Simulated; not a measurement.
# Al2Os2, PBE: a self-consistent calculation at fixed positions

Program: an electronic-structure code (development build), plane waves with its own PAW datasets. The cell is a known structure type with other elements put in, at an estimated volume. It was generated, and needn't be a real material.

## Input

Lengths are in Å, energies in eV and positions fractional. Keys for the starting density, mixing and convergence are left out.

```yaml
crystal:
  lattice:
    - [1.64373507, 2.84702884, 0.0]
    - [-1.64373507, 2.84702884, 0.0]
    - [0.0, 0.0, 5.36814918]
  atoms:
    - { symbol: Al, position: [0.3333, 0.3334, 0.0] }
    - { symbol: Al, position: [0.6666, 0.6667, 0.5] }
    - { symbol: Os, position: [0.3333, 0.3334, 0.382], spin: 2, spin_axis: [-0.36352, -0.91568, -0.1714] }
    - { symbol: Os, position: [0.6666, 0.6667, 0.882], spin: 2, spin_axis: [0.93013, -0.26394, -0.25534] }
kpoints:
  mp_grid: { grid: [6, 6, 4], shift: [0.0, 0.0, 0.5] }
magnetization:
  noncollinear: true
  spin_orbit: false
scf:
  occupations: { method: cold, width: 0.1781 }
hamiltonian:
  pseudopotentials: { kind: paw }
  xc: pbe
basis:
  ecutwfc: 420
```

## Result

- Free energy: -23826.6835 eV per cell, -5956.6709 eV per atom (its zero depends on the PAW datasets)
- Energy extrapolated to zero smearing: -23826.6853 eV per cell
- Valence electrons: 38
- k-points at the start of the run: 26
- Spin: spinor wavefunctions, with every site's spin moment under 0.01 μB

Electrons near each atom are the smooth valence density's integral over a sphere (radii in Å: Al 1.40, Os 1.40). The spheres may overlap, only waves up to 11 Å⁻¹ are summed, and the values aren't ionic charges.

| Atom | Electrons |
|---|---|
| Al 1 | 5.67 |
| Al 2 | 5.67 |
| Os 3 | 15.92 |
| Os 4 | 15.92 |

Long-wave Fourier components of the smooth valence density, as its integral over the cell times exp(-iG·r), in electrons:

| h k l | d, Å | Re | Im |
|---|---|---|---|
| 0 1 0 | 2.847 | -9.24 | 0.00 |
| 1 0 0 | 2.847 | -9.24 | 0.00 |
| 1 1 0 | 2.847 | -9.23 | 0.00 |
| 0 0 2 | 2.684 | 2.19 | 16.3 |
| 0 1 1 | 2.515 | -8.81 | 9.22 |
| 0 1 -1 | 2.515 | 8.82 | 9.22 |
| 1 0 1 | 2.515 | -8.82 | 9.22 |
| 1 0 -1 | 2.515 | 8.81 | 9.22 |
| 1 1 1 | 2.515 | 8.82 | -9.22 |
| 1 1 -1 | 2.515 | -8.82 | -9.22 |
| 0 1 2 | 1.953 | -0.33 | -4.97 |
| 0 1 -2 | 1.953 | -0.33 | 4.97 |
| 1 0 2 | 1.953 | -0.33 | -4.97 |
| 1 0 -2 | 1.953 | -0.33 | 4.97 |

This state isn't known to be the ground state.
